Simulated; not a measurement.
# B2YRu3, a composed functional: a self-consistent calculation at fixed positions

Program: an electronic-structure code (development build), plane waves with its own PAW datasets. The cell is a known structure type with other elements put in, at an estimated volume. It was generated, and needn't be a real material.

## Input

Lengths are in Å, energies in eV and positions fractional. Keys for the starting density, mixing and convergence are left out.

```yaml
crystal:
  lattice:
    - [2.703227, 4.676901, 0.0]
    - [2.703227, -4.676901, 0.0]
    - [0.020453, 0.0, -3.084356]
  atoms:
    - { symbol: B, position: [0.332, 0.668, 0.0] }
    - { symbol: B, position: [0.668, 0.332, 0.0] }
    - { symbol: "Y", position: [0.0, 0.0, 0.0] }
    - { symbol: Ru, position: [0.5, 0.0, 0.5] }
    - { symbol: Ru, position: [0.0, 0.5, 0.5] }
    - { symbol: Ru, position: [0.5, 0.5, 0.5] }
kpoints:
  mp_grid: { grid: [2, 2, 4], shift: [0, 0, 0] }
magnetization:
  spin_polarized: false
scf:
  occupations: { method: fermi_dirac, width: 0.0674 }
hamiltonian:
  pseudopotentials: { kind: paw }
  xc:
    exchange: pbe
    correlation: pbe
    exx: { coeff: 0.109, omega: 0.16 }
basis:
  ecutwfc: 420
```

## Result

The hybrid ran on the mesh above. Its free energy and density were then corrected to a 4×4×6 mesh, by adding the change that a PBE run showed between the two meshes.

- Free energy: -21802.8006 eV per cell, -3633.8001 eV per atom (its zero depends on the PAW datasets)
- Valence electrons: 65
- k-points at the start of the run: 9
- Spin: not polarised

Electrons near each atom are the smooth valence density's integral over a sphere (radii in Å: B 1.15, Y 1.40, Ru 1.40). The spheres may overlap, only waves up to 11 Å⁻¹ are summed, and the values aren't ionic charges.

| Atom | Electrons |
|---|---|
| B 1 | 3.16 |
| B 2 | 3.16 |
| Y 3 | 8.95 |
| Ru 4 | 15.58 |
| Ru 5 | 15.58 |
| Ru 6 | 15.55 |

Long-wave Fourier components of the smooth valence density, as the integral over the cell of the density times exp(-iG·r), in electrons:

| h k l | d, Å | Re | Im |
|---|---|---|---|
| 0 1 0 | 4.681 | -7.23 | 0.00 |
| 1 0 0 | 4.681 | -7.23 | 0.00 |
| 1 -1 0 | 4.677 | -7.32 | 0.00 |
| 0 0 1 | 3.084 | -21.4 | 0.00 |
| 1 1 0 | 2.703 | -2.02 | 0.00 |
| 1 -2 0 | 2.701 | -2.03 | 0.00 |
| 2 -1 0 | 2.701 | -2.03 | 0.00 |
| 0 1 1 | 2.582 | 11.6 | 0.00 |
| 1 0 1 | 2.582 | 11.6 | 0.00 |
| 1 -1 1 | 2.575 | 11.5 | 0.00 |
| 1 -1 -1 | 2.575 | 11.5 | 0.00 |
| 0 1 -1 | 2.569 | 11.5 | 0.00 |
| 1 0 -1 | 2.569 | 11.5 | 0.00 |
| 0 2 0 | 2.340 | 24.7 | 0.00 |

This state isn't known to be the ground state.
